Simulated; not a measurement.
# LuO6RuBa2, r2SCAN0: a self-consistent calculation at fixed positions

Program: an electronic-structure code (development build), plane waves with its own PAW datasets. The cell is strained, with displaced atoms. It was generated, and needn't be a real material.

## Input

Lengths are in Å, energies in eV and positions fractional. Keys for the starting density, mixing and convergence are left out.

```yaml
crystal:
  lattice:
    - [-0.041611, 4.193618, 4.144319]
    - [4.161331, -0.027829, 4.130537]
    - [4.143966, 4.162471, -0.010464]
  atoms:
    - { symbol: Lu, position: [0.997793, 0.008406, 0.990414] }
    - { symbol: O, position: [0.738359, 0.252468, 0.261901] }
    - { symbol: O, position: [0.246399, 0.742847, 0.264632] }
    - { symbol: O, position: [0.273933, 0.721713, 0.744508] }
    - { symbol: O, position: [0.731684, 0.266366, 0.738127] }
    - { symbol: O, position: [0.266079, 0.277348, 0.732636] }
    - { symbol: O, position: [0.733924, 0.745599, 0.260693] }
    - { symbol: Ru, position: [0.494319, 0.497302, 0.505064] }
    - { symbol: Ba, position: [0.250314, 0.25338, 0.249769] }
    - { symbol: Ba, position: [0.742758, 0.74883, 0.749849] }
kpoints:
  mp_grid: { grid: [2, 2, 2], shift: [0, 0, 0] }
magnetization:
  spin_polarized: false
scf:
  occupations: { method: fermi_dirac }
hamiltonian:
  pseudopotentials: { kind: paw }
  xc: r2scan0
basis:
  ecutwfc: 500
```

## Result

The hybrid ran on the mesh above. Its free energy and density were then corrected to a 4×4×4 mesh, by adding the change that an r2SCAN run showed between the two meshes.

- Free energy: -35976.0167 eV per cell, -3597.6017 eV per atom (its zero depends on the PAW datasets)
- Valence electrons: 97
- k-points at the start of the run: 8
- Spin: not polarised

Electrons near each atom are the smooth valence density's integral over a sphere (radii in Å: Lu 1.40, O 0.95, Ru 1.40, Ba 1.40). The spheres may overlap, only waves up to 11 Å⁻¹ are summed, and the values aren't ionic charges.

| Atom | Electrons |
|---|---|
| Lu 1 | 23.20 |
| O 2 | 5.73 |
| O 3 | 5.71 |
| O 4 | 5.74 |
| O 5 | 5.74 |
| O 6 | 5.76 |
| O 7 | 5.71 |
| Ru 8 | 15.71 |
| Ba 9 | 7.34 |
| Ba 10 | 7.34 |

Long-wave Fourier components of the smooth valence density, as its integral over the cell times exp(-iG·r), in electrons:

| h k l | d, Å | Re | Im |
|---|---|---|---|
| 1 0 0 | 4.847 | 5.28 | -0.10 |
| 0 1 0 | 4.826 | 5.25 | -1.24 |
| 0 0 1 | 4.800 | 5.90 | 1.55 |
| 1 1 1 | 4.784 | 6.60 | 0.23 |
| 1 0 1 | 4.192 | 31.4 | 0.24 |
| 0 1 1 | 4.173 | 31.5 | -1.55 |
| 1 1 0 | 4.143 | 31.9 | 1.31 |
| 1 -1 0 | 2.978 | 24.3 | 2.35 |
| 1 0 -1 | 2.949 | 24.1 | 1.02 |
| 2 1 1 | 2.947 | 24.1 | 0.78 |
| 0 1 -1 | 2.945 | 23.9 | 0.39 |
| 1 1 2 | 2.937 | 23.7 | 0.91 |
| 1 2 1 | 2.932 | 24.1 | 0.05 |
| 2 0 1 | 2.536 | 6.92 | 1.34 |

This state isn't known to be the ground state.
